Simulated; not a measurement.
# La2Ni2Mg4, a composed functional: a self-consistent calculation at fixed positions

Program: an electronic-structure code (development build), plane waves with its own PAW datasets. The cell matches entry 1532041 of the Crystallography Open Database, at 1.033 times its volume per atom.

## Input

Lengths are in Å, energies in eV and positions fractional. Keys for the starting density, mixing and convergence are left out.

```yaml
crystal:
  lattice:
    - [2.13641854, 5.20785506, 0.0]
    - [2.13641854, -5.20785506, 0.0]
    - [0.0, 0.0, -8.45145458]
  atoms:
    - { symbol: La, position: [0.44029, 0.55971, 0.75] }
    - { symbol: La, position: [0.55971, 0.44029, 0.25] }
    - { symbol: Ni, position: [0.72661, 0.27339, 0.75] }
    - { symbol: Ni, position: [0.27339, 0.72661, 0.25] }
    - { symbol: Mg, position: [0.1543, 0.8457, 0.9448] }
    - { symbol: Mg, position: [0.8457, 0.1543, 0.4448] }
    - { symbol: Mg, position: [0.8457, 0.1543, 0.0552] }
    - { symbol: Mg, position: [0.1543, 0.8457, 0.5552] }
kpoints:
  mp_grid: { grid: [3, 3, 1], shift: [0, 0, 0] }
magnetization:
  spin_polarized: false
scf:
  occupations: { method: cold, width: 0.0639 }
hamiltonian:
  pseudopotentials: { kind: paw }
  xc:
    exchange: pbe
    correlation: pbe
    exx: { coeff: 0.493, omega: 0.223 }
basis:
  ecutwfc: 420
```

## Result

The hybrid ran on the mesh above. Its free energy and density were then corrected to a 5×5×2 mesh, by adding the change that a PBE run showed between the two meshes.

- Free energy: -31889.2686 eV per cell, -3986.1586 eV per atom (its zero depends on the PAW datasets)
- Valence electrons: 98
- k-points at the start of the run: 4
- Spin: not polarised

Electrons near each atom are the smooth valence density's integral over a sphere (radii in Å: La 1.40, Ni 1.38, Mg 1.40). The spheres may overlap, only waves up to 11 Å⁻¹ are summed, and the values aren't ionic charges.

| Atom | Electrons |
|---|---|
| La 1 | 8.08 |
| La 2 | 8.08 |
| Ni 3 | 17.60 |
| Ni 4 | 17.60 |
| Mg 5 | 8.94 |
| Mg 6 | 8.94 |
| Mg 7 | 8.94 |
| Mg 8 | 8.94 |

Long-wave Fourier components of the smooth valence density, as its integral over the cell times exp(-iG·r), in electrons:

| h k l | d, Å | Re | Im |
|---|---|---|---|
| 1 -1 0 | 5.208 | -33.1 | 0.00 |
| 1 -1 1 | 4.434 | 10.8 | 0.00 |
| 1 -1 -1 | 4.434 | -10.8 | 0.00 |
| 0 0 2 | 4.226 | -18.7 | 0.00 |
| 0 1 0 | 3.953 | 2.91 | 0.00 |
| 1 0 0 | 3.953 | 2.91 | 0.00 |
| 0 1 1 | 3.581 | 17.1 | 0.00 |
| 0 1 -1 | 3.581 | -17.1 | 0.00 |
| 1 0 1 | 3.581 | -17.1 | 0.00 |
| 1 0 -1 | 3.581 | 17.1 | 0.00 |
| 1 -1 2 | 3.281 | 12.7 | 0.00 |
| 1 -1 -2 | 3.281 | 12.7 | 0.00 |
| 0 1 2 | 2.887 | 22.8 | 0.00 |
| 0 1 -2 | 2.887 | 22.8 | 0.00 |

This state isn't known to be the ground state.
